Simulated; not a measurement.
# Te4Pd2Ag2S, a composed functional: a self-consistent calculation at fixed positions

Program: an electronic-structure code (development build), plane waves with its own PAW datasets. The cell is a crystal's, with a point defect. It was generated, and needn't be a real material.

## Input

Lengths are in Å, energies in eV and positions fractional. Keys for the starting density, mixing and convergence are left out.

```yaml
crystal:
  lattice:
    - [6.324012, -0.012926, -0.061549]
    - [-0.008389, 4.137456, -0.028886]
    - [-0.067813, -0.049035, 6.769071]
  atoms:
    - { symbol: Te, position: [0.253041, 0.493479, 0.762215] }
    - { symbol: Te, position: [0.745237, 0.504833, 0.776601] }
    - { symbol: Pd, position: [0.233068, 0.981729, 0.527844] }
    - { symbol: Pd, position: [0.741317, 0.989361, 0.541865] }
    - { symbol: Ag, position: [0.006945, 0.493086, 0.458759] }
    - { symbol: Ag, position: [0.496642, 0.510297, 0.453467] }
    - { symbol: Te, position: [0.004942, 0.020838, 0.197418] }
    - { symbol: Te, position: [0.496894, 0.96096, 0.228309] }
    - { symbol: S, position: [0.278878, 0.552601, 0.134518] }
kpoints:
  mp_grid: { grid: [3, 4, 3], shift: [0.0, 0.5, 0.0] }
magnetization:
  spin_polarized: false
scf:
  occupations: { method: gaussian, width: 0.0233 }
  lower_state_search: "off"
hamiltonian:
  pseudopotentials: { kind: paw }
  xc: { exchange: rpbe, correlation: pbe }
basis:
  ecutwfc: 420
```

## Result

- Free energy: -58012.4547 eV per cell, -6445.8283 eV per atom (its zero depends on the PAW datasets)
- Energy extrapolated to zero smearing: -58012.4535 eV per cell
- Valence electrons: 144
- k-points at the start of the run: 18
- Spin: not polarised

Electrons near each atom are the smooth valence density's integral over a sphere (radii in Å: Te 1.40, Pd 1.40, Ag 1.40, S 1.32). The spheres may overlap, only waves up to 11 Å⁻¹ are summed, and the values aren't ionic charges.

| Atom | Electrons |
|---|---|
| Te 1 | 14.34 |
| Te 2 | 14.20 |
| Pd 3 | 17.75 |
| Pd 4 | 17.62 |
| Ag 5 | 18.56 |
| Ag 6 | 18.68 |
| Te 7 | 14.21 |
| Te 8 | 14.51 |
| S 9 | 5.65 |

Long-wave Fourier components of the smooth valence density, as its integral over the cell times exp(-iG·r), in electrons:

| h k l | d, Å | Re | Im |
|---|---|---|---|
| 0 0 1 | 6.768 | -52.0 | -5.38 |
| 1 0 0 | 6.323 | -0.70 | -6.55 |
| 1 0 -1 | 4.667 | 5.99 | -1.58 |
| 1 0 1 | 4.575 | -4.25 | 0.53 |
| 0 1 0 | 4.137 | -5.93 | 5.33 |
| 0 1 -1 | 3.553 | -0.13 | 23.7 |
| 0 1 1 | 3.508 | 3.44 | -27.5 |
| 1 -1 0 | 3.469 | 1.07 | 8.94 |
| 1 1 0 | 3.455 | 2.75 | -2.04 |
| 0 0 2 | 3.384 | 7.82 | -3.66 |
| 2 0 0 | 3.162 | -0.48 | -3.93 |
| 1 1 -1 | 3.106 | 5.12 | 1.76 |
| 1 -1 1 | 3.088 | 6.31 | 0.85 |
| 1 -1 -1 | 3.086 | -2.69 | -1.67 |

This state isn't known to be the ground state.
